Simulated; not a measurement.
# Cl7ILi6Co, r2SCAN +U: a self-consistent calculation at fixed positions

Program: an electronic-structure code (development build), plane waves with its own PAW datasets. The cell is a crystal's, with a point defect. It was generated, and needn't be a real material.

## Input

Lengths are in Å, energies in eV and positions fractional. Keys for the starting density, mixing and convergence are left out.

```yaml
crystal:
  lattice:
    - [-0.0033, 5.34354, 5.353097]
    - [5.345061, 0.00192, 5.347876]
    - [5.340386, 5.333645, 0.006595]
  atoms:
    - { symbol: Cl, position: [0.754217, 0.272671, 0.238385] }
    - { symbol: Cl, position: [0.238925, 0.780317, 0.232985] }
    - { symbol: Cl, position: [0.260966, 0.765945, 0.745556] }
    - { symbol: Cl, position: [0.743521, 0.238822, 0.771691] }
    - { symbol: Cl, position: [0.230054, 0.281767, 0.738841] }
    - { symbol: Cl, position: [0.791166, 0.73248, 0.23665] }
    - { symbol: I, position: [0.255695, 0.226661, 0.253105] }
    - { symbol: Cl, position: [0.751058, 0.758028, 0.759098] }
    - { symbol: Li, position: [0.48349, 0.018241, 0.014592] }
    - { symbol: Li, position: [0.503373, 0.981274, 0.511316] }
    - { symbol: Li, position: [0.014867, 0.449039, 0.502787] }
    - { symbol: Li, position: [0.991561, 0.539303, 0.018166] }
    - { symbol: Li, position: [0.513856, 0.501036, 0.966019] }
    - { symbol: Li, position: [0.011265, 0.974322, 0.506178] }
    - { symbol: Co, position: [0.975086, 0.019359, 0.993763] }
kpoints:
  mp_grid: { grid: [3, 3, 3], shift: [0.0, 0.0, 0.5] }
magnetization:
  spin_polarized: false
scf:
  occupations: { method: cold, width: 0.0149 }
  lower_state_search: "off"
hamiltonian:
  pseudopotentials: { kind: paw }
  xc: r2scan
  hubbard:
    projectors: all-electron-ortho-atomic
    sites: [{ species: Co, l: d, u: 3.78, j: 0.56 }]
total_charge: -2
basis:
  ecutwfc: 500
```

## Result

- Free energy: -21483.9260 eV per cell, -1432.2617 eV per atom (its zero depends on the PAW datasets)
- Energy extrapolated to zero smearing: -21483.9258 eV per cell
- Valence electrons: 103
- k-points at the start of the run: 14
- Spin: not polarised

Electrons near each atom are the smooth valence density's integral over a sphere (radii in Å: Cl 1.28, I 1.40, Li 1.40, Co 1.39). The spheres may overlap, only waves up to 11 Å⁻¹ are summed, and the values aren't ionic charges.

| Atom | Electrons |
|---|---|
| Cl 1 | 6.26 |
| Cl 2 | 6.27 |
| Cl 3 | 6.29 |
| Cl 4 | 6.31 |
| Cl 5 | 6.27 |
| Cl 6 | 6.32 |
| I 7 | 15.37 |
| Cl 8 | 6.28 |
| Li 9 | 2.75 |
| Li 10 | 2.57 |
| Li 11 | 2.69 |
| Li 12 | 2.80 |
| Li 13 | 2.58 |
| Li 14 | 2.63 |
| Co 15 | 16.41 |

Eigenvalues of the Hubbard occupation matrices (for one spin):

- Co 15 3d: 0.43 0.92 0.96 0.96 0.96

Long-wave Fourier components of the smooth valence density, as its integral over the cell times exp(-iG·r), in electrons:

| h k l | d, Å | Re | Im |
|---|---|---|---|
| 1 0 0 | 6.177 | 17.3 | -6.69 |
| 1 1 1 | 6.172 | 14.4 | 11.5 |
| 0 1 0 | 6.169 | 17.7 | -10.3 |
| 0 0 1 | 6.162 | 17.5 | -7.88 |
| 1 1 0 | 5.347 | 2.48 | -1.73 |
| 0 1 1 | 5.344 | 2.48 | -1.96 |
| 1 0 1 | 5.338 | 2.30 | 3.72 |
| 2 1 1 | 3.782 | 17.4 | 3.10 |
| 1 2 1 | 3.780 | 17.4 | 1.53 |
| 1 0 -1 | 3.780 | 17.7 | 5.47 |
| 1 -1 0 | 3.780 | 16.7 | -0.64 |
| 1 1 2 | 3.774 | 17.6 | 4.72 |
| 0 1 -1 | 3.773 | 17.6 | 0.24 |
| 2 1 0 | 3.226 | 9.15 | 10.4 |

This state isn't known to be the ground state.
